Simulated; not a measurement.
# TmN, PBEsol: a self-consistent calculation at fixed positions

Program: an electronic-structure code (development build), plane waves with its own PAW datasets. The cell is a known structure type with other elements put in, then strained and with its atoms displaced. It was generated, and needn't be a real material.

## Input

Lengths are in Å, energies in eV and positions fractional. Keys for the starting density, mixing and convergence are left out.

```yaml
crystal:
  lattice:
    - [0.066364, 2.698967, 2.741048]
    - [2.488275, 0.142166, 2.665247]
    - [2.557875, 2.692766, 0.072566]
  atoms:
    - { symbol: Tm, position: [0.853288, 0.102044, 0.018314] }
    - { symbol: "N", position: [0.396762, 0.470286, 0.656134] }
kpoints:
  mp_grid: { grid: [6, 6, 6], shift: [0.0, 0.0, 0.0] }
magnetization:
  spin_polarized: false
scf:
  occupations: { method: tetrahedron }
  lower_state_search: "off"
hamiltonian:
  pseudopotentials: { kind: paw }
  xc: pbesol
basis:
  ecutwfc: 420
```

## Result

- Free energy: -13175.6066 eV per cell, -6587.8033 eV per atom (its zero depends on the PAW datasets)
- Valence electrons: 28
- k-points at the start of the run: 112
- Spin: not polarised

Electrons near each atom are the smooth valence density's integral over a sphere (radii in Å: Tm 1.40, N 1.02). The spheres may overlap, only waves up to 11 Å⁻¹ are summed, and the values aren't ionic charges.

| Atom | Electrons |
|---|---|
| Tm 1 | 20.91 |
| N 2 | 4.65 |

Long-wave Fourier components of the smooth valence density, as its integral over the cell times exp(-iG·r), in electrons:

| h k l | d, Å | Re | Im |
|---|---|---|---|
| 1 1 1 | 3.097 | 12.3 | 3.17 |
| 0 0 1 | 2.991 | 13.7 | 1.08 |
| 1 0 0 | 2.989 | 6.74 | 10.4 |
| 0 1 0 | 2.881 | 9.05 | -9.83 |
| 1 1 0 | 2.664 | 16.1 | 6.36 |
| 1 0 1 | 2.619 | 12.9 | 9.39 |
| 0 1 1 | 2.487 | 12.1 | -11.6 |
| 2 1 1 | 1.922 | 6.75 | 10.7 |
| 1 1 2 | 1.853 | 11.4 | -0.97 |
| 1 0 -1 | 1.821 | 5.23 | 10.6 |
| 0 1 -1 | 1.817 | 9.66 | -3.74 |
| 1 2 1 | 1.815 | 10.9 | -4.72 |
| 1 -1 0 | 1.757 | 1.41 | 10.7 |
| 2 2 1 | 1.625 | 7.30 | 3.18 |

This state isn't known to be the ground state.
